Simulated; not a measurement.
# Ba2Ti2O6, r2SCAN: a self-consistent calculation at fixed positions

Program: an electronic-structure code (development build), plane waves with its own PAW datasets. The cell matches entry 9015236 of the Crystallography Open Database, at 1.002 times its volume per atom.

## Input

Lengths are in Å, energies in eV and positions fractional. Keys for the starting density, mixing and convergence are left out.

```yaml
crystal:
  lattice:
    - [4.01745599, 4.00645877, 0.0]
    - [0.02195441, 4.01740595, 4.00644876]
    - [4.01745599, 0.01094718, 4.00644876]
  atoms:
    - { symbol: Ba, position: [0.0, 0.0, 0.0] }
    - { symbol: Ba, position: [0.5, 0.5, 0.5] }
    - { symbol: Ti, position: [0.24265, 0.24265, 0.24265] }
    - { symbol: Ti, position: [0.74265, 0.74265, 0.74265] }
    - { symbol: O, position: [0.49955, 0.00925, 0.00925] }
    - { symbol: O, position: [0.99955, 0.50925, 0.50925] }
    - { symbol: O, position: [0.00925, 0.49955, 0.00925] }
    - { symbol: O, position: [0.50925, 0.99955, 0.50925] }
    - { symbol: O, position: [0.00925, 0.00925, 0.49955] }
    - { symbol: O, position: [0.50925, 0.50925, 0.99955] }
kpoints:
  mp_grid: { grid: [4, 4, 4], shift: [0.5, 0.5, 0.5] }
magnetization:
  spin_polarized: false
scf:
  occupations: { method: fermi_dirac }
hamiltonian:
  pseudopotentials: { kind: paw }
  xc: r2scan
basis:
  ecutwfc: 500
```

## Result

- Free energy: -20367.6647 eV per cell, -2036.7665 eV per atom (its zero depends on the PAW datasets)
- Energy extrapolated to zero smearing: -20367.6647 eV per cell
- Valence electrons: 80
- k-points at the start of the run: 10
- Spin: not polarised

Electrons near each atom are the smooth valence density's integral over a sphere (radii in Å: Ba 1.40, Ti 1.40, O 0.95). The spheres may overlap, only waves up to 11 Å⁻¹ are summed, and the values aren't ionic charges.

| Atom | Electrons |
|---|---|
| Ba 1 | 7.44 |
| Ba 2 | 7.44 |
| Ti 3 | 11.88 |
| Ti 4 | 11.88 |
| O 5 | 5.75 |
| O 6 | 5.75 |
| O 7 | 5.75 |
| O 8 | 5.75 |
| O 9 | 5.75 |
| O 10 | 5.75 |

Long-wave Fourier components of the smooth valence density, as its integral over the cell times exp(-iG·r), in electrons:

| h k l | d, Å | Re | Im |
|---|---|---|---|
| 0 1 1 | 4.006 | -17.0 | -1.69 |
| 1 0 1 | 4.006 | -17.0 | -1.69 |
| 1 1 0 | 4.006 | -17.0 | -1.69 |
| 1 1 2 | 2.837 | 11.0 | 4.64 |
| 2 1 1 | 2.837 | 11.0 | 4.64 |
| 1 2 1 | 2.837 | 11.0 | 4.64 |
| 1 0 -1 | 2.829 | 11.0 | 0.00 |
| 0 1 -1 | 2.829 | 11.0 | 0.00 |
| 1 -1 0 | 2.829 | 11.0 | 0.00 |
| 2 2 2 | 2.320 | 14.1 | -8.19 |
| 0 0 2 | 2.311 | 14.2 | -2.74 |
| 2 0 0 | 2.311 | 14.2 | -2.74 |
| 0 2 0 | 2.311 | 14.2 | -2.74 |
| 0 2 2 | 2.003 | 29.4 | -1.07 |

This state isn't known to be the ground state.
